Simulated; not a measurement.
# Ta2B4, LDA with spin-orbit coupling: a self-consistent calculation at fixed positions

Program: an electronic-structure code (development build), plane waves with its own PAW datasets. The cell is a known structure type with other elements put in, at an estimated volume, with no exact symmetry. It was generated, and needn't be a real material.

## Input

Lengths are in Å, energies in eV and positions fractional. Keys for the starting density, mixing and convergence are left out.

```yaml
crystal:
  lattice:
    - [4.80117589, 2.76249692, -0.01263863]
    - [-1.61431491, 2.78661353, -0.01362032]
    - [0.00051056, -0.01608212, 3.33219256]
  atoms:
    - { symbol: Ta, position: [0.998023, 0.986871, 0.019129] }
    - { symbol: Ta, position: [0.499568, 0.497653, 0.994239] }
    - { symbol: B, position: [0.162304, 0.491623, 0.500766] }
    - { symbol: B, position: [0.670069, 0.000412, 0.489377] }
    - { symbol: B, position: [0.330354, 0.979479, 0.501126] }
    - { symbol: B, position: [0.831661, 0.495593, 0.507711] }
kpoints:
  mp_grid: { grid: [3, 6, 5], shift: [0.5, 0.5, 0.5] }
magnetization:
  noncollinear: true
  spin_orbit: true
scf:
  occupations: { method: fermi_dirac }
hamiltonian:
  pseudopotentials: { kind: paw_fr }
  xc: lda
basis:
  ecutwfc: 420
```

## Result

- Free energy: -20011.2146 eV per cell, -3335.2024 eV per atom (its zero depends on the PAW datasets)
- Energy extrapolated to zero smearing: -20011.1853 eV per cell
- Valence electrons: 38
- k-points at the start of the run: 45
- Spin: spinor wavefunctions, with every site's spin moment under 0.01 μB

Electrons near each atom are the smooth valence density's integral over a sphere (radii in Å: Ta 1.40, B 1.15). The spheres may overlap, only waves up to 11 Å⁻¹ are summed, and the values aren't ionic charges.

| Atom | Electrons |
|---|---|
| Ta 1 | 11.46 |
| Ta 2 | 11.43 |
| B 3 | 3.21 |
| B 4 | 3.21 |
| B 5 | 3.18 |
| B 6 | 3.24 |

Long-wave Fourier components of the smooth valence density, as the integral over the cell of the density times exp(-iG·r), in electrons:

| h k l | d, Å | Re | Im |
|---|---|---|---|
| 1 0 0 | 5.539 | 0.12 | 0.15 |
| 0 0 1 | 3.332 | 8.36 | -0.65 |
| 0 1 0 | 3.220 | -0.03 | 0.57 |
| 1 0 -1 | 2.861 | -0.16 | 0.96 |
| 1 0 1 | 2.849 | -0.07 | -0.89 |
| 1 -1 0 | 2.788 | 9.37 | -0.38 |
| 1 1 0 | 2.780 | 9.58 | 0.53 |
| 2 0 0 | 2.770 | 9.34 | 0.14 |
| 0 1 -1 | 2.325 | -0.08 | 1.10 |
| 0 1 1 | 2.306 | 0.02 | -0.56 |
| 1 1 -1 | 2.145 | 8.95 | 0.84 |
| 1 -1 1 | 2.143 | 9.26 | -0.71 |
| 2 0 -1 | 2.135 | 9.17 | 0.46 |
| 1 -1 -1 | 2.133 | 9.06 | -0.05 |

This state isn't known to be the ground state.
